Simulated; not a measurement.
# LaBi2O4I, r2SCAN: a self-consistent calculation at fixed positions

Program: an electronic-structure code (development build), plane waves with its own PAW datasets. The cell is strained, with displaced atoms. It was generated, and needn't be a real material.

## Input

Lengths are in Å, energies in eV and positions fractional. Keys for the starting density, mixing and convergence are left out.

```yaml
crystal:
  lattice:
    - [3.934615, -0.013312, -0.00511]
    - [-0.013312, 3.947207, -0.011135]
    - [-0.012334, -0.026872, 9.591324]
  atoms:
    - { symbol: La, position: [0.016455, 0.015454, 0.995257] }
    - { symbol: Bi, position: [0.540815, 0.476815, 0.727002] }
    - { symbol: Bi, position: [0.491638, 0.492775, 0.268879] }
    - { symbol: O, position: [0.493953, 0.974174, 0.842304] }
    - { symbol: O, position: [0.013701, 0.482383, 0.840307] }
    - { symbol: O, position: [0.488377, 0.010279, 0.151374] }
    - { symbol: O, position: [0.996693, 0.505754, 0.153297] }
    - { symbol: I, position: [0.982248, 0.974311, 0.505032] }
kpoints:
  mp_grid: { grid: [5, 5, 2], shift: [0.5, 0.0, 0.0] }
magnetization:
  spin_polarized: false
scf:
  occupations: { method: fermi_dirac }
  lower_state_search: "off"
hamiltonian:
  pseudopotentials: { kind: paw }
  xc: r2scan
basis:
  ecutwfc: 500
```

## Result

- Free energy: -40894.8340 eV per cell, -5111.8542 eV per atom (its zero depends on the PAW datasets)
- Energy extrapolated to zero smearing: -40894.8340 eV per cell
- Valence electrons: 82
- k-points at the start of the run: 26
- Spin: not polarised

Electrons near each atom are the smooth valence density's integral over a sphere (radii in Å: La 1.40, Bi 1.40, O 0.95, I 1.40). The spheres may overlap, only waves up to 11 Å⁻¹ are summed, and the values aren't ionic charges.

| Atom | Electrons |
|---|---|
| La 1 | 8.28 |
| Bi 2 | 12.71 |
| Bi 3 | 12.67 |
| O 4 | 5.72 |
| O 5 | 5.74 |
| O 6 | 5.72 |
| O 7 | 5.71 |
| I 8 | 15.16 |

Long-wave Fourier components of the smooth valence density, as the integral over the cell of the density times exp(-iG·r), in electrons:

| h k l | d, Å | Re | Im |
|---|---|---|---|
| 0 0 1 | 9.591 | 3.25 | 1.02 |
| 0 0 2 | 4.796 | -9.06 | -1.34 |
| 0 1 0 | 3.947 | -1.49 | -0.33 |
| 1 0 0 | 3.934 | -1.16 | 1.83 |
| 0 1 -1 | 3.657 | -4.12 | -2.73 |
| 1 0 -1 | 3.643 | -1.36 | -3.45 |
| 0 1 1 | 3.643 | -3.01 | -1.47 |
| 1 0 1 | 3.637 | -6.37 | -1.82 |
| 0 0 3 | 3.197 | -18.2 | 0.56 |
| 0 1 -2 | 3.056 | 30.3 | 2.69 |
| 1 0 -2 | 3.046 | 28.1 | -0.36 |
| 0 1 2 | 3.039 | 29.2 | 2.61 |
| 1 0 2 | 3.038 | 30.2 | -0.57 |
| 1 -1 0 | 2.796 | 9.76 | -2.73 |

This state isn't known to be the ground state.
